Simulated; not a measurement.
# Cl4K2, PBE: a self-consistent calculation at fixed positions

Program: an electronic-structure code (development build), plane waves with its own PAW datasets. The cell is a known structure type with other elements put in, at an estimated volume. It was generated, and needn't be a real material.

## Input

Lengths are in Å, energies in eV and positions fractional. Keys for the starting density, mixing and convergence are left out.

```yaml
crystal:
  lattice:
    - [2.007962, 3.477892, 0.0]
    - [-2.007962, 3.477892, 0.0]
    - [0.0, 0.0, 12.658477]
  atoms:
    - { symbol: Cl, position: [0.3333, 0.3334, 0.0] }
    - { symbol: Cl, position: [0.6666, 0.6667, 0.5] }
    - { symbol: K, position: [0.3333, 0.3334, 0.375] }
    - { symbol: K, position: [0.6666, 0.6667, 0.875] }
    - { symbol: Cl, position: [0.0, 0.0, 0.25] }
    - { symbol: Cl, position: [0.0, 0.0, 0.75] }
kpoints:
  mp_grid: { grid: [5, 5, 2], shift: [0.0, 0.0, 0.0] }
magnetization:
  spin_polarized: false
scf:
  occupations: { method: cold, width: 0.0213 }
  lower_state_search: "off"
hamiltonian:
  pseudopotentials: { kind: paw }
  xc: pbe
basis:
  ecutwfc: 420
```

## Result

- Free energy: -7397.5731 eV per cell, -1232.9289 eV per atom (its zero depends on the PAW datasets)
- Energy extrapolated to zero smearing: -7397.5730 eV per cell
- Valence electrons: 46
- k-points at the start of the run: 18
- Spin: not polarised

Electrons near each atom are the smooth valence density's integral over a sphere (radii in Å: Cl 1.28, K 1.40). The spheres may overlap, only waves up to 11 Å⁻¹ are summed, and the values aren't ionic charges.

| Atom | Electrons |
|---|---|
| Cl 1 | 6.07 |
| Cl 2 | 6.07 |
| K 3 | 7.99 |
| K 4 | 7.99 |
| Cl 5 | 6.07 |
| Cl 6 | 6.07 |

Long-wave Fourier components of the smooth valence density, as its integral over the cell times exp(-iG·r), in electrons:

| h k l | d, Å | Re | Im |
|---|---|---|---|
| 0 0 2 | 6.329 | 0.00 | 15.1 |
| 0 1 0 | 3.478 | -1.53 | 0.00 |
| 1 0 0 | 3.478 | -1.53 | 0.00 |
| 1 1 0 | 3.478 | -1.52 | 0.00 |
| 0 1 1 | 3.354 | -6.78 | -0.14 |
| 0 1 -1 | 3.354 | 6.78 | -0.14 |
| 1 0 1 | 3.354 | -6.78 | -0.14 |
| 1 0 -1 | 3.354 | 6.78 | -0.14 |
| 1 1 1 | 3.354 | 6.79 | 0.14 |
| 1 1 -1 | 3.354 | -6.79 | 0.14 |
| 0 0 4 | 3.165 | 4.30 | 0.00 |
| 0 1 2 | 3.048 | -10.7 | -5.12 |
| 0 1 -2 | 3.048 | -10.7 | 5.12 |
| 1 0 2 | 3.048 | -10.7 | -5.12 |

This state isn't known to be the ground state.
